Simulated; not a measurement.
# SnCoS4Cu2, PBE with spin-orbit coupling: a self-consistent calculation at fixed positions

Program: an electronic-structure code (development build), plane waves with its own PAW datasets. The cell matches entry 1533607 of the Crystallography Open Database, at 1.003 times its volume per atom.

## Input

Lengths are in Å, energies in eV and positions fractional. Keys for the starting density, mixing and convergence are left out.

```yaml
crystal:
  lattice:
    - [-2.70080011, 2.70080011, 5.40049899]
    - [2.70080011, -2.70080011, 5.40049899]
    - [2.70080011, 2.70080011, -5.40049899]
  atoms:
    - { symbol: Sn, position: [0.5, 0.5, 0.0] }
    - { symbol: Co, position: [0.0, 0.0, 0.0], spin: 3, spin_axis: [0.4083, 0.4083, -0.81644] }
    - { symbol: S, position: [0.3753, 0.3753, 0.4842] }
    - { symbol: S, position: [0.6247, 0.1089, 0.0] }
    - { symbol: S, position: [0.8911, 0.8911, 0.5158] }
    - { symbol: S, position: [0.1089, 0.6247, 0.0] }
    - { symbol: Cu, position: [0.75, 0.25, 0.5], spin: 1, spin_axis: [0.4083, 0.4083, -0.81644] }
    - { symbol: Cu, position: [0.25, 0.75, 0.5], spin: 1, spin_axis: [0.4083, 0.4083, -0.81644] }
kpoints:
  mp_grid: { grid: [4, 4, 5], shift: [0.0, 0.0, 0.0] }
magnetization:
  noncollinear: true
  spin_orbit: true
scf:
  occupations: { method: fermi_dirac, width: 0.0326 }
hamiltonian:
  pseudopotentials: { kind: paw_fr }
  xc: pbe
basis:
  ecutwfc: 420
```

## Result

- Free energy: -28014.5435 eV per cell, -3501.8179 eV per atom (its zero depends on the PAW datasets)
- Energy extrapolated to zero smearing: -28014.5417 eV per cell
- Valence electrons: 93
- k-points at the start of the run: 42
- Spin: spinor wavefunctions
- Total spin moment of the cell: about (0.4, 0.4, -2.9) μB

Electrons near each atom are the smooth valence density's integral over a sphere (radii in Å: Sn 1.40, Co 1.39, S 1.32, Cu 1.40). The spheres may overlap, only waves up to 11 Å⁻¹ are summed, and the values aren't ionic charges. The spin moments are the program's own, under a smooth weight round each atom that overlaps its neighbours', so an atom can show some of a neighbour's spin and they needn't add up to the total.

| Atom | Electrons | Spin moment (x, y, z), μB |
|---|---|---|
| Sn 1 | 12.37 | 0.00, 0.00, -0.02 |
| Co 2 | 16.45 | 0.26, 0.26, -2.06 |
| S 3 | 5.46 | 0.01, 0.01, -0.09 |
| S 4 | 5.46 | 0.01, 0.01, -0.09 |
| S 5 | 5.46 | 0.01, 0.01, -0.09 |
| S 6 | 5.46 | 0.01, 0.01, -0.09 |
| Cu 7 | 18.82 | 0.01, 0.01, -0.10 |
| Cu 8 | 18.82 | 0.01, 0.01, -0.10 |

Long-wave Fourier components of the smooth valence density, as its integral over the cell times exp(-iG·r), in electrons:

| h k l | d, Å | Re | Im |
|---|---|---|---|
| 1 1 -1 | 5.401 | -9.92 | 0.00 |
| 0 1 0 | 4.831 | 4.58 | 0.00 |
| 0 1 -1 | 4.831 | 4.58 | 0.00 |
| 1 0 0 | 4.831 | 4.58 | 0.00 |
| 1 0 -1 | 4.831 | 4.58 | 0.00 |
| 0 0 1 | 3.820 | -8.47 | 0.00 |
| 1 -1 0 | 3.820 | -8.47 | 0.00 |
| 0 2 -1 | 3.118 | 50.7 | -11.1 |
| 1 1 0 | 3.118 | 50.7 | 11.1 |
| 1 1 -2 | 3.118 | 50.7 | 11.1 |
| 2 0 -1 | 3.118 | 50.7 | -11.1 |
| 1 2 -2 | 2.996 | 4.06 | 0.00 |
| 1 2 -1 | 2.996 | 4.06 | 0.00 |
| 2 1 -2 | 2.996 | 4.06 | 0.00 |

This state isn't known to be the ground state.
